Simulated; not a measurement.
# InBi, PBE with spin-orbit coupling: a self-consistent calculation at fixed positions

Program: an electronic-structure code (development build), plane waves with its own PAW datasets. The cell is a known structure type with other elements put in, at an estimated volume, with no exact symmetry. It was generated, and needn't be a real material.

## Input

Lengths are in Å, energies in eV and positions fractional. Keys for the starting density, mixing and convergence are left out.

```yaml
crystal:
  lattice:
    - [0.03308463, 3.43386595, 3.43299397]
    - [3.45869871, 0.03426216, 3.43181745]
    - [3.44685536, 3.42084609, 0.04610551]
  atoms:
    - { symbol: In, position: [0.249857, 0.279885, 0.237184] }
    - { symbol: Bi, position: [0.997989, 0.978704, 0.004865] }
kpoints:
  mp_grid: { grid: [5, 5, 5], shift: [0.0, 0.0, 0.5] }
magnetization:
  noncollinear: true
  spin_orbit: true
scf:
  occupations: { method: fermi_dirac, width: 0.0151 }
hamiltonian:
  pseudopotentials: { kind: paw_fr }
  xc: pbe
basis:
  ecutwfc: 420
```

## Result

- Free energy: -18038.0589 eV per cell, -9019.0295 eV per atom (its zero depends on the PAW datasets)
- Energy extrapolated to zero smearing: -18038.0589 eV per cell
- Valence electrons: 28
- k-points at the start of the run: 63
- Spin: spinor wavefunctions, with every site's spin moment under 0.01 μB

Electrons near each atom are the smooth valence density's integral over a sphere (radii in Å: In 1.40, Bi 1.40). The spheres may overlap, only waves up to 11 Å⁻¹ are summed, and the values aren't ionic charges.

| Atom | Electrons |
|---|---|
| In 1 | 11.43 |
| Bi 2 | 12.95 |

Long-wave Fourier components of the smooth valence density, as its integral over the cell times exp(-iG·r), in electrons:

| h k l | d, Å | Re | Im |
|---|---|---|---|
| 1 1 1 | 3.991 | 11.1 | 10.4 |
| 1 0 0 | 3.940 | 10.1 | -9.06 |
| 0 1 0 | 3.938 | 8.34 | -7.68 |
| 0 0 1 | 3.920 | 10.8 | -9.44 |
| 0 1 1 | 3.436 | 0.66 | 1.82 |
| 1 0 1 | 3.410 | 0.66 | -0.84 |
| 1 1 0 | 3.409 | 0.69 | 2.86 |
| 1 2 1 | 2.436 | 11.7 | -0.30 |
| 1 1 2 | 2.428 | 12.1 | 0.35 |
| 2 1 1 | 2.428 | 12.1 | 0.12 |
| 1 -1 0 | 2.413 | 11.8 | 0.42 |
| 1 0 -1 | 2.404 | 12.0 | -0.23 |
| 0 1 -1 | 2.394 | 11.6 | -0.64 |
| 1 2 2 | 2.083 | 3.46 | -3.86 |

This state isn't known to be the ground state.
